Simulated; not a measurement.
# Cl6Co2, r2SCAN: a self-consistent calculation at fixed positions

Program: an electronic-structure code (development build), plane waves with its own PAW datasets. The cell is a known structure type with other elements put in, at an estimated volume. It was generated, and needn't be a real material.

## Input

Lengths are in Å, energies in eV and positions fractional. Keys for the starting density, mixing and convergence are left out.

```yaml
crystal:
  lattice:
    - [6.166005, 0.0, 0.0]
    - [-3.083002, 5.339921, 0.0]
    - [0.0, 0.0, 5.690845]
  atoms:
    - { symbol: Cl, position: [0.31, 0.0, 0.25] }
    - { symbol: Cl, position: [0.31, 0.31, 0.75] }
    - { symbol: Cl, position: [0.0, 0.31, 0.25] }
    - { symbol: Cl, position: [0.69, 0.0, 0.75] }
    - { symbol: Cl, position: [0.69, 0.69, 0.25] }
    - { symbol: Cl, position: [0.0, 0.69, 0.75] }
    - { symbol: Co, position: [0.0, 0.0, 0.0] }
    - { symbol: Co, position: [0.0, 0.0, 0.5] }
kpoints:
  mp_grid: { grid: [4, 4, 3], shift: [0.0, 0.0, 0.0] }
magnetization:
  spin_polarized: false
scf:
  occupations: { method: cold, width: 0.0789 }
  lower_state_search: "off"
hamiltonian:
  pseudopotentials: { kind: paw }
  xc: r2scan
basis:
  ecutwfc: 500
```

## Result

- Free energy: -16769.8360 eV per cell, -2096.2295 eV per atom (its zero depends on the PAW datasets)
- Energy extrapolated to zero smearing: -16769.8360 eV per cell
- Valence electrons: 76
- k-points at the start of the run: 8
- Spin: not polarised

Electrons near each atom are the smooth valence density's integral over a sphere (radii in Å: Cl 1.28, Co 1.39). The spheres may overlap, only waves up to 11 Å⁻¹ are summed, and the values aren't ionic charges.

| Atom | Electrons |
|---|---|
| Cl 1 | 6.14 |
| Cl 2 | 6.14 |
| Cl 3 | 6.14 |
| Cl 4 | 6.14 |
| Cl 5 | 6.14 |
| Cl 6 | 6.14 |
| Co 7 | 16.41 |
| Co 8 | 16.41 |

Long-wave Fourier components of the smooth valence density, as its integral over the cell times exp(-iG·r), in electrons:

| h k l | d, Å | Re | Im |
|---|---|---|---|
| 0 1 0 | 5.340 | 33.1 | 0.00 |
| 1 0 0 | 5.340 | 33.1 | 0.00 |
| 1 -1 0 | 5.340 | 33.1 | 0.00 |
| 1 1 0 | 3.083 | 14.8 | 0.00 |
| 1 -2 0 | 3.083 | 14.8 | 0.00 |
| 2 -1 0 | 3.083 | 14.8 | 0.00 |
| 0 0 2 | 2.845 | 4.83 | 0.00 |
| 1 1 1 | 2.711 | -14.9 | 0.00 |
| 1 1 -1 | 2.711 | 14.9 | 0.00 |
| 1 -2 1 | 2.711 | -14.9 | 0.00 |
| 1 -2 -1 | 2.711 | 14.9 | 0.00 |
| 2 -1 1 | 2.711 | 14.9 | 0.00 |
| 2 -1 -1 | 2.711 | -14.9 | 0.00 |
| 0 2 0 | 2.670 | 20.3 | 0.00 |

This state isn't known to be the ground state.
